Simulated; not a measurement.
# Au11, a composed functional: a self-consistent calculation at fixed positions

Program: an electronic-structure code (development build), plane waves with its own PAW datasets. The cell is a slab in vacuum. It was generated, and needn't be a real material.

## Input

Lengths are in Å, energies in eV and positions fractional. Keys for the starting density, mixing and convergence are left out.

```yaml
crystal:
  lattice:
    - [2.770715, 0.0, 0.0]
    - [1.442403, 2.507307, 0.0]
    - [0.0, 0.0, 36.631961]
  atoms:
    - { symbol: Au, position: [0.184007, 0.120431, 0.033515] }
    - { symbol: Au, position: [0.494515, 0.491599, 0.092804] }
    - { symbol: Au, position: [0.81722, 0.902684, 0.167628] }
    - { symbol: Au, position: [0.144063, 0.185215, 0.227232] }
    - { symbol: Au, position: [0.509169, 0.492277, 0.293049] }
    - { symbol: Au, position: [0.829809, 0.855965, 0.362074] }
    - { symbol: Au, position: [0.112785, 0.192024, 0.425129] }
    - { symbol: Au, position: [0.490516, 0.534307, 0.48918] }
    - { symbol: Au, position: [0.769737, 0.885549, 0.560077] }
    - { symbol: Au, position: [0.088103, 0.270184, 0.615729] }
    - { symbol: Au, position: [0.348836, 0.642967, 0.685207] }
kpoints:
  mp_grid: { grid: [7, 7, 1], shift: [0.5, 0.0, 0.0] }
magnetization:
  spin_polarized: false
scf:
  occupations: { method: gaussian, width: 0.0204 }
  lower_state_search: "off"
hamiltonian:
  pseudopotentials: { kind: paw }
  xc:
    exchange: { pbe: { weight: 1.0, kappa: 1.12, mu: 0.1612 } }
    correlation: lyp
basis:
  ecutwfc: 420
```

## Result

- Free energy: -143487.2832 eV per cell, -13044.2985 eV per atom (its zero depends on the PAW datasets)
- Energy extrapolated to zero smearing: -143487.2823 eV per cell
- Valence electrons: 209
- k-points at the start of the run: 25
- Spin: not polarised

Electrons near each atom are the smooth valence density's integral over a sphere (radii in Å: Au 1.40). The spheres may overlap, only waves up to 11 Å⁻¹ are summed, and the values aren't ionic charges.

| Atom | Electrons |
|---|---|
| Au 1 | 17.93 |
| Au 2 | 17.96 |
| Au 3 | 17.97 |
| Au 4 | 18.03 |
| Au 5 | 17.90 |
| Au 6 | 17.94 |
| Au 7 | 17.99 |
| Au 8 | 17.91 |
| Au 9 | 18.09 |
| Au 10 | 18.10 |
| Au 11 | 17.80 |

Long-wave Fourier components of the smooth valence density, as its integral over the cell times exp(-iG·r), in electrons:

| h k l | d, Å | Re | Im |
|---|---|---|---|
| 0 0 1 | 36.632 | -45.9 | -55.2 |
| 0 0 2 | 18.316 | 10.4 | -45.5 |
| 0 0 3 | 12.211 | 13.7 | -5.18 |
| 0 0 4 | 9.158 | -8.11 | -4.69 |
| 0 0 5 | 7.326 | 2.68 | -22.5 |
| 0 0 6 | 6.105 | -0.26 | -17.4 |
| 0 0 7 | 5.233 | -0.05 | -6.97 |
| 0 0 8 | 4.579 | -16.8 | -0.02 |
| 0 0 9 | 4.070 | -5.89 | -15.8 |
| 0 0 10 | 3.663 | 14.8 | 10.6 |
| 0 0 11 | 3.330 | -5.74 | -4.17 |
| 0 0 12 | 3.053 | -0.59 | -18.4 |
| 0 0 13 | 2.818 | 9.44 | -12.5 |
| 0 0 14 | 2.617 | 7.92 | -7.20 |

This state isn't known to be the ground state.
